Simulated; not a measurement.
# NdO6C3H3, PBE: a self-consistent calculation at fixed positions

Program: an electronic-structure code (development build), plane waves with its own PAW datasets. The cell is strained, with displaced atoms. It was generated, and needn't be a real material.

## Input

Lengths are in Å, energies in eV and positions fractional. Keys for the starting density, mixing and convergence are left out.

```yaml
crystal:
  lattice:
    - [5.278669, 3.115467, 1.375919]
    - [-5.255378, 3.094766, 1.331589]
    - [-0.006283, -6.234387, 1.408275]
  atoms:
    - { symbol: Nd, position: [0.796443, 0.813522, 0.799982] }
    - { symbol: O, position: [0.202208, 0.190676, 0.450441] }
    - { symbol: O, position: [0.480147, 0.229436, 0.224587] }
    - { symbol: O, position: [0.202173, 0.456678, 0.199235] }
    - { symbol: O, position: [0.923408, 0.540327, 0.924517] }
    - { symbol: O, position: [0.918859, 0.916558, 0.513498] }
    - { symbol: O, position: [0.504337, 0.907618, 0.919959] }
    - { symbol: C, position: [0.197922, 0.652459, 0.190074] }
    - { symbol: C, position: [0.194046, 0.194709, 0.643919] }
    - { symbol: C, position: [0.643418, 0.183154, 0.179247] }
    - { symbol: H, position: [0.423596, 0.942367, 0.420934] }
    - { symbol: H, position: [0.419092, 0.417599, 0.939418] }
    - { symbol: H, position: [0.945928, 0.427011, 0.432735] }
kpoints:
  mp_grid: { grid: [5, 5, 5], shift: [0.0, 0.5, 0.5] }
magnetization:
  spin_polarized: false
scf:
  occupations: { method: fermi_dirac }
  lower_state_search: "off"
hamiltonian:
  pseudopotentials: { kind: paw }
  xc: pbe
basis:
  ecutwfc: 420
```

## Result

- Free energy: -11537.3251 eV per cell, -887.4865 eV per atom (its zero depends on the PAW datasets)
- Energy extrapolated to zero smearing: -11537.0057 eV per cell
- Valence electrons: 65
- k-points at the start of the run: 63
- Spin: not polarised

Electrons near each atom are the smooth valence density's integral over a sphere (radii in Å: Nd 1.40, O 0.95, C 1.06, H 0.66). The spheres may overlap, only waves up to 11 Å⁻¹ are summed, and the values aren't ionic charges.

| Atom | Electrons |
|---|---|
| Nd 1 | 11.36 |
| O 2 | 5.98 |
| O 3 | 5.93 |
| O 4 | 5.98 |
| O 5 | 5.85 |
| O 6 | 5.89 |
| O 7 | 6.03 |
| C 8 | 5.32 |
| C 9 | 5.43 |
| C 10 | 5.63 |
| H 11 | 0.88 |
| H 12 | 0.84 |
| H 13 | 0.82 |

Long-wave Fourier components of the smooth valence density, as the integral over the cell of the density times exp(-iG·r), in electrons:

| h k l | d, Å | Re | Im |
|---|---|---|---|
| 1 0 -1 | 5.369 | 8.24 | -0.11 |
| 0 1 -1 | 5.351 | 8.44 | 0.11 |
| 1 -1 0 | 5.267 | 8.80 | 0.13 |
| 0 0 1 | 3.782 | 3.79 | -1.34 |
| 1 0 0 | 3.758 | 3.69 | -0.62 |
| 0 1 0 | 3.736 | 4.31 | 0.02 |
| 1 1 -2 | 3.113 | -7.50 | -2.20 |
| 1 -1 1 | 3.081 | -14.9 | 9.44 |
| 1 1 -1 | 3.070 | -13.7 | 9.65 |
| 2 -1 -1 | 3.064 | -5.67 | 2.37 |
| 1 -1 -1 | 3.063 | -13.3 | -7.71 |
| 1 -2 1 | 3.053 | -8.07 | 0.10 |
| 0 1 -2 | 2.692 | 11.7 | -1.14 |
| 1 0 -2 | 2.688 | 12.0 | -0.69 |

This state isn't known to be the ground state. Spin polarisation was switched off, and a magnetic state may lie much lower.
